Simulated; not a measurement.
# Se2AgRb, PBE: a self-consistent calculation at fixed positions

Program: an electronic-structure code (development build), plane waves with its own PAW datasets. The cell is a known structure type with other elements put in, then strained and with its atoms displaced. It was generated, and needn't be a real material.

## Input

Lengths are in Å, energies in eV and positions fractional. Keys for the starting density, mixing and convergence are left out.

```yaml
crystal:
  lattice:
    - [4.190544, 0.09099, -0.023615]
    - [-2.016472, 3.604527, -0.047336]
    - [-2.112909, 1.044212, 7.451607]
  atoms:
    - { symbol: Se, position: [0.24766, 0.783522, 0.691959] }
    - { symbol: Se, position: [0.79209, 0.265857, 0.303999] }
    - { symbol: Ag, position: [0.526873, 0.513564, 0.497713] }
    - { symbol: Rb, position: [0.001943, 0.019556, 0.998317] }
kpoints:
  mp_grid: { grid: [5, 5, 3], shift: [0.5, 0.5, 0.0] }
magnetization:
  spin_polarized: false
scf:
  occupations: { method: fermi_dirac }
  lower_state_search: "off"
hamiltonian:
  pseudopotentials: { kind: paw }
  xc: pbe
basis:
  ecutwfc: 420
```

## Result

- Free energy: -21797.1090 eV per cell, -5449.2772 eV per atom (its zero depends on the PAW datasets)
- Energy extrapolated to zero smearing: -21797.0192 eV per cell
- Valence electrons: 60
- k-points at the start of the run: 38
- Spin: not polarised

Electrons near each atom are the smooth valence density's integral over a sphere (radii in Å: Se 1.40, Ag 1.40, Rb 1.40). The spheres may overlap, only waves up to 11 Å⁻¹ are summed, and the values aren't ionic charges.

| Atom | Electrons |
|---|---|
| Se 1 | 14.84 |
| Se 2 | 14.85 |
| Ag 3 | 17.86 |
| Rb 4 | 7.49 |

Long-wave Fourier components of the smooth valence density, as its integral over the cell times exp(-iG·r), in electrons:

| h k l | d, Å | Re | Im |
|---|---|---|---|
| 0 0 1 | 7.456 | -20.3 | -0.30 |
| 0 0 2 | 3.728 | 0.82 | 0.05 |
| 1 0 0 | 3.636 | -5.47 | 1.90 |
| 0 1 0 | 3.617 | -7.67 | 0.37 |
| 1 0 -1 | 3.541 | -4.47 | 0.55 |
| 1 -1 -1 | 3.517 | -5.15 | 1.92 |
| 0 1 1 | 3.433 | -3.81 | 1.69 |
| 1 -1 0 | 3.404 | -4.61 | -1.31 |
| 0 1 -1 | 3.101 | 37.2 | -5.26 |
| 1 0 1 | 3.050 | 36.1 | -4.14 |
| 1 -1 -2 | 2.997 | 35.7 | -0.95 |
| 1 0 -2 | 2.889 | 3.10 | 0.58 |
| 1 -1 1 | 2.798 | 2.56 | 1.75 |
| 0 1 2 | 2.782 | 4.19 | -1.32 |

This state isn't known to be the ground state.
